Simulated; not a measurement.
# WC, HSE06: a self-consistent calculation at fixed positions

Program: an electronic-structure code (development build), plane waves with its own PAW datasets. The cell matches entry 1501516 of the Crystallography Open Database, at 1.016 times its volume per atom.

## Input

Lengths are in Å, energies in eV and positions fractional. Keys for the starting density, mixing and convergence are left out.

```yaml
crystal:
  lattice:
    - [1.460728, 2.530052, 0.0]
    - [-1.460728, 2.530052, 0.0]
    - [0.0, 0.0, 2.852861]
  atoms:
    - { symbol: W, position: [0.0, 0.0, 0.0] }
    - { symbol: C, position: [0.66667, 0.66663, 0.5] }
kpoints:
  mp_grid: { grid: [5, 5, 4], shift: [0, 0, 0] }
magnetization:
  spin_polarized: false
scf:
  occupations: { method: methfessel_paxton, width: 0.0222 }
hamiltonian:
  pseudopotentials: { kind: paw }
  xc: hse06
basis:
  ecutwfc: 420
```

## Result

The hybrid ran on the mesh above. Its free energy and density were then corrected to a 7×7×6 mesh, by adding the change that a PBE run showed between the two meshes.

- Free energy: -10637.0454 eV per cell, -5318.5227 eV per atom (its zero depends on the PAW datasets)
- Valence electrons: 18
- k-points at the start of the run: 27
- Spin: not polarised

Electrons near each atom are the smooth valence density's integral over a sphere (radii in Å: W 1.40, C 1.06). The spheres may overlap, only waves up to 11 Å⁻¹ are summed, and the values aren't ionic charges.

| Atom | Electrons |
|---|---|
| W 1 | 12.89 |
| C 2 | 4.07 |

Long-wave Fourier components of the smooth valence density, as its integral over the cell times exp(-iG·r), in electrons:

| h k l | d, Å | Re | Im |
|---|---|---|---|
| 0 0 1 | 2.853 | 4.61 | 0.00 |
| 0 1 0 | 2.530 | 4.85 | 1.62 |
| 1 0 0 | 2.530 | 4.85 | 1.62 |
| 1 1 0 | 2.530 | 4.85 | -1.62 |
| 0 1 1 | 1.893 | 3.92 | -0.92 |
| 0 1 -1 | 1.893 | 3.92 | -0.92 |
| 1 0 1 | 1.893 | 3.92 | -0.92 |
| 1 0 -1 | 1.893 | 3.92 | -0.92 |
| 1 1 1 | 1.893 | 3.92 | 0.92 |
| 1 1 -1 | 1.893 | 3.92 | 0.92 |
| 1 2 0 | 1.461 | 2.07 | 0.00 |
| 1 -1 0 | 1.461 | 2.07 | 0.00 |
| 2 1 0 | 1.461 | 2.08 | 0.00 |
| 0 0 2 | 1.426 | 1.88 | 0.00 |

This state isn't known to be the ground state.
